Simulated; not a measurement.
# Th2Ir4, a composed functional: a self-consistent calculation at fixed positions

Program: an electronic-structure code (development build), plane waves with its own PAW datasets. The cell is a known structure type with other elements put in, at an estimated volume. It was generated, and needn't be a real material.

## Input

Lengths are in Å, energies in eV and positions fractional. Keys for the starting density, mixing and convergence are left out.

```yaml
crystal:
  lattice:
    - [0.0, 3.847348, 3.847348]
    - [3.847348, 0.0, 3.847348]
    - [3.847348, 3.847348, 0.0]
  atoms:
    - { symbol: Th, position: [0.0, 0.0, 0.0] }
    - { symbol: Th, position: [0.25, 0.25, 0.25] }
    - { symbol: Ir, position: [0.625, 0.625, 0.625], spin: 1.0 }
    - { symbol: Ir, position: [0.125, 0.625, 0.625], spin: -1.0 }
    - { symbol: Ir, position: [0.625, 0.625, 0.125], spin: 1.0 }
    - { symbol: Ir, position: [0.625, 0.125, 0.625], spin: -1.0 }
kpoints:
  mp_grid: { grid: [2, 2, 2], shift: [0, 0, 0] }
magnetization:
  spin_polarized: true
scf:
  occupations: { method: fermi_dirac, width: 0.0836 }
hamiltonian:
  pseudopotentials: { kind: paw }
  xc: { preset: r2scan0, exx: 0.206 }
basis:
  ecutwfc: 500
```

## Result

The hybrid ran on the mesh above. Its free energy and density were then corrected to a 4×4×4 mesh, by adding the change that an r2SCAN run showed between the two meshes.

- Free energy: -74271.0992 eV per cell, -12378.5165 eV per atom (its zero depends on the PAW datasets)
- Valence electrons: 92
- k-points at the start of the run: 5
- Spin: collinear
- Total spin moment of the cell: about -1.5 μB

Electrons near each atom are the smooth valence density's integral over a sphere (radii in Å: Th 1.40, Ir 1.40). The spheres may overlap, only waves up to 11 Å⁻¹ are summed, and the values aren't ionic charges. The spin moments are the program's own, from other spheres that don't overlap.

| Atom | Electrons | Spin moment, μB |
|---|---|---|
| Th 1 | 8.58 | -0.33 |
| Th 2 | 8.58 | -0.33 |
| Ir 3 | 16.16 | 0.02 |
| Ir 4 | 16.16 | 0.01 |
| Ir 5 | 16.16 | 0.02 |
| Ir 6 | 16.16 | 0.01 |

Long-wave Fourier components of the smooth valence density, as its integral over the cell times exp(-iG·r), in electrons:

| h k l | d, Å | Re | Im |
|---|---|---|---|
| 1 1 1 | 4.442 | -11.9 | -11.9 |
| 0 0 1 | 4.442 | -11.9 | 11.9 |
| 0 1 0 | 4.442 | -11.9 | 11.9 |
| 1 0 0 | 4.442 | -11.9 | 11.9 |
| 1 1 0 | 3.847 | 0.00 | -0.02 |
| 1 1 2 | 2.720 | 5.82 | 0.00 |
| 1 2 1 | 2.720 | 5.80 | 0.00 |
| 1 -1 0 | 2.720 | 5.78 | 0.00 |
| 2 1 1 | 2.720 | 5.80 | 0.00 |
| 0 1 -1 | 2.720 | 5.80 | 0.00 |
| 1 0 -1 | 2.720 | 5.80 | 0.00 |
| 1 2 2 | 2.320 | 12.2 | -12.2 |
| 2 1 2 | 2.320 | 12.2 | -12.2 |
| 2 2 1 | 2.320 | 12.2 | -12.2 |

This state isn't known to be the ground state.
